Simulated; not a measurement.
# Pd2ErSi2, r2SCAN: a self-consistent calculation at fixed positions

Program: an electronic-structure code (development build), plane waves with its own PAW datasets. The cell is a known structure type with other elements put in, at an estimated volume. It was generated, and needn't be a real material.

## Input

Lengths are in Å, energies in eV and positions fractional. Keys for the starting density, mixing and convergence are left out.

```yaml
crystal:
  lattice:
    - [0.0, 4.12076, 0.0]
    - [4.12076, 0.0, 0.0]
    - [2.06038, 2.06038, -4.879639]
  atoms:
    - { symbol: Pd, position: [0.75, 0.25, 0.5] }
    - { symbol: Pd, position: [0.25, 0.75, 0.5] }
    - { symbol: Er, position: [0.0, 0.0, 0.0] }
    - { symbol: Si, position: [0.38, 0.38, 0.24] }
    - { symbol: Si, position: [0.62, 0.62, 0.76] }
kpoints:
  mp_grid: { grid: [5, 5, 4], shift: [0.5, 0.5, 0.5] }
magnetization:
  spin_polarized: false
scf:
  occupations: { method: fermi_dirac }
  lower_state_search: standard
hamiltonian:
  pseudopotentials: { kind: paw }
  xc: r2scan
basis:
  ecutwfc: 500
```

## Result

- Free energy: -27350.8916 eV per cell, -5470.1783 eV per atom (its zero depends on the PAW datasets)
- Energy extrapolated to zero smearing: -27350.6835 eV per cell
- Valence electrons: 66
- k-points at the start of the run: 50 (the crystal's symmetry wasn't imposed)
- Spin: not polarised

Electrons near each atom are the smooth valence density's integral over a sphere (radii in Å: Pd 1.40, Er 1.40, Si 1.40). The spheres may overlap, only waves up to 11 Å⁻¹ are summed, and the values aren't ionic charges.

| Atom | Electrons |
|---|---|
| Pd 1 | 17.67 |
| Pd 2 | 17.67 |
| Er 3 | 19.95 |
| Si 4 | 3.80 |
| Si 5 | 3.80 |

Long-wave Fourier components of the smooth valence density, as its integral over the cell times exp(-iG·r), in electrons:

| h k l | d, Å | Re | Im |
|---|---|---|---|
| 0 0 1 | 4.880 | -11.6 | 0.00 |
| 0 1 0 | 3.796 | 13.9 | 0.00 |
| 0 1 1 | 3.796 | 13.9 | 0.00 |
| 1 0 0 | 3.796 | 13.9 | 0.00 |
| 1 0 1 | 3.796 | 13.9 | 0.00 |
| 1 1 1 | 2.914 | -6.61 | 0.00 |
| 1 -1 0 | 2.914 | -6.61 | 0.00 |
| 0 1 2 | 2.553 | 13.6 | 0.00 |
| 0 1 -1 | 2.553 | 13.6 | 0.00 |
| 1 0 2 | 2.553 | 13.6 | 0.00 |
| 1 0 -1 | 2.553 | 13.6 | 0.00 |
| 1 1 0 | 2.502 | 32.5 | 0.00 |
| 1 1 2 | 2.502 | 32.5 | 0.00 |
| 1 -1 1 | 2.502 | 32.5 | 0.00 |

This state isn't known to be the ground state.
